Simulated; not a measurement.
# AgHg2Sc, a composed functional: a self-consistent calculation at fixed positions

Program: an electronic-structure code (development build), plane waves with its own PAW datasets. The cell is a known structure type with other elements put in, then strained and with its atoms displaced. It was generated, and needn't be a real material.

## Input

Lengths are in Å, energies in eV and positions fractional. Keys for the starting density, mixing and convergence are left out.

```yaml
crystal:
  lattice:
    - [4.321258, 0.001452, -0.006259]
    - [0.001452, 4.296851, -0.008237]
    - [-0.006124, -0.008058, 4.203184]
  atoms:
    - { symbol: Ag, position: [0.002962, 0.026647, 0.961284] }
    - { symbol: Hg, position: [0.983651, 0.480097, 0.488217] }
    - { symbol: Hg, position: [0.523543, 0.98125, 0.502667] }
    - { symbol: Sc, position: [0.502661, 0.495887, 0.012789] }
kpoints:
  mp_grid: { grid: [4, 4, 4], shift: [0.5, 0.0, 0.0] }
magnetization:
  spin_polarized: false
scf:
  occupations: { method: fermi_dirac }
  lower_state_search: "off"
hamiltonian:
  pseudopotentials: { kind: paw }
  xc:
    exchange: { pbe: { weight: 1.0, kappa: 0.572, mu: 0.2661 } }
    correlation: pbe
basis:
  ecutwfc: 420
```

## Result

- Free energy: -37507.3598 eV per cell, -9376.8400 eV per atom (its zero depends on the PAW datasets)
- Energy extrapolated to zero smearing: -37507.3070 eV per cell
- Valence electrons: 70
- k-points at the start of the run: 32
- Spin: not polarised

Electrons near each atom are the smooth valence density's integral over a sphere (radii in Å: Ag 1.40, Hg 1.40, Sc 1.40). The spheres may overlap, only waves up to 11 Å⁻¹ are summed, and the values aren't ionic charges.

| Atom | Electrons |
|---|---|
| Ag 1 | 18.15 |
| Hg 2 | 18.73 |
| Hg 3 | 18.73 |
| Sc 4 | 9.51 |

Long-wave Fourier components of the smooth valence density, as its integral over the cell times exp(-iG·r), in electrons:

| h k l | d, Å | Re | Im |
|---|---|---|---|
| 1 0 0 | 4.321 | 7.43 | 3.77 |
| 0 1 0 | 4.297 | 7.14 | -2.89 |
| 0 0 1 | 4.203 | -8.26 | 2.12 |
| 1 1 0 | 3.048 | -6.06 | -4.80 |
| 1 -1 0 | 3.046 | -5.87 | 5.23 |
| 1 0 -1 | 3.017 | 5.86 | -5.67 |
| 0 1 -1 | 3.010 | 5.45 | -6.80 |
| 1 0 1 | 3.009 | 6.11 | -0.81 |
| 0 1 1 | 2.999 | 6.16 | 2.49 |
| 1 1 -1 | 2.473 | 35.4 | -2.54 |
| 1 -1 1 | 2.467 | 35.1 | 1.12 |
| 1 -1 -1 | 2.466 | 36.0 | -4.32 |
| 1 1 1 | 2.462 | 35.8 | 2.81 |
| 2 0 0 | 2.161 | 30.5 | -1.25 |

This state isn't known to be the ground state.
